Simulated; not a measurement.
# Cu3PSe4, PBE: a self-consistent calculation at fixed positions

Program: an electronic-structure code (development build), plane waves with its own PAW datasets. The cell is a known structure type with other elements put in, at an estimated volume. It was generated, and needn't be a real material.

## Input

Lengths are in Å, energies in eV and positions fractional. Keys for the starting density, mixing and convergence are left out.

```yaml
crystal:
  lattice:
    - [0.0, 5.541249, 0.0]
    - [5.541249, 0.0, 0.0]
    - [2.770624, 2.770624, -5.520791]
  atoms:
    - { symbol: Cu, position: [0.5, 0.5, 0.0] }
    - { symbol: P, position: [0.0, 0.0, 0.0] }
    - { symbol: Se, position: [0.61081, 0.61081, 0.26258] }
    - { symbol: Se, position: [0.38919, 0.87339, 0.73742] }
    - { symbol: Se, position: [0.12661, 0.12661, 0.26258] }
    - { symbol: Se, position: [0.87339, 0.38919, 0.73742] }
    - { symbol: Cu, position: [0.75, 0.25, 0.5] }
    - { symbol: Cu, position: [0.25, 0.75, 0.5] }
kpoints:
  mp_grid: { grid: [4, 4, 3], shift: [0.5, 0.5, 0.0] }
magnetization:
  spin_polarized: false
scf:
  occupations: { method: gaussian, width: 0.0577 }
  lower_state_search: "off"
hamiltonian:
  pseudopotentials: { kind: paw }
  xc: pbe
basis:
  ecutwfc: 420
```

## Result

- Free energy: -42508.3654 eV per cell, -5313.5457 eV per atom (its zero depends on the PAW datasets)
- Energy extrapolated to zero smearing: -42508.3616 eV per cell
- Valence electrons: 126
- k-points at the start of the run: 16
- Spin: not polarised

Electrons near each atom are the smooth valence density's integral over a sphere (radii in Å: Cu 1.40, P 1.39, Se 1.40). The spheres may overlap, only waves up to 11 Å⁻¹ are summed, and the values aren't ionic charges.

| Atom | Electrons |
|---|---|
| Cu 1 | 18.65 |
| P 2 | 4.24 |
| Se 3 | 15.08 |
| Se 4 | 15.08 |
| Se 5 | 15.08 |
| Se 6 | 15.08 |
| Cu 7 | 18.74 |
| Cu 8 | 18.74 |

Long-wave Fourier components of the smooth valence density, as the integral over the cell of the density times exp(-iG·r), in electrons:

| h k l | d, Å | Re | Im |
|---|---|---|---|
| 0 0 1 | 5.521 | -18.2 | 0.00 |
| 0 1 0 | 4.953 | -15.6 | 0.00 |
| 1 0 0 | 4.953 | -15.6 | 0.00 |
| 0 1 1 | 4.953 | -15.6 | 0.00 |
| 1 0 1 | 4.953 | -15.6 | 0.00 |
| 1 -1 0 | 3.918 | -13.5 | 0.00 |
| 1 1 1 | 3.918 | -13.5 | 0.00 |
| 1 1 0 | 3.195 | 46.7 | -44.8 |
| 1 1 2 | 3.195 | 46.7 | 44.8 |
| 1 -1 1 | 3.195 | 46.7 | -44.8 |
| 1 -1 -1 | 3.195 | 46.7 | 44.8 |
| 0 1 2 | 3.066 | -11.3 | 0.00 |
| 0 1 -1 | 3.066 | -11.3 | 0.00 |
| 1 0 2 | 3.066 | -11.3 | 0.00 |

This state isn't known to be the ground state.
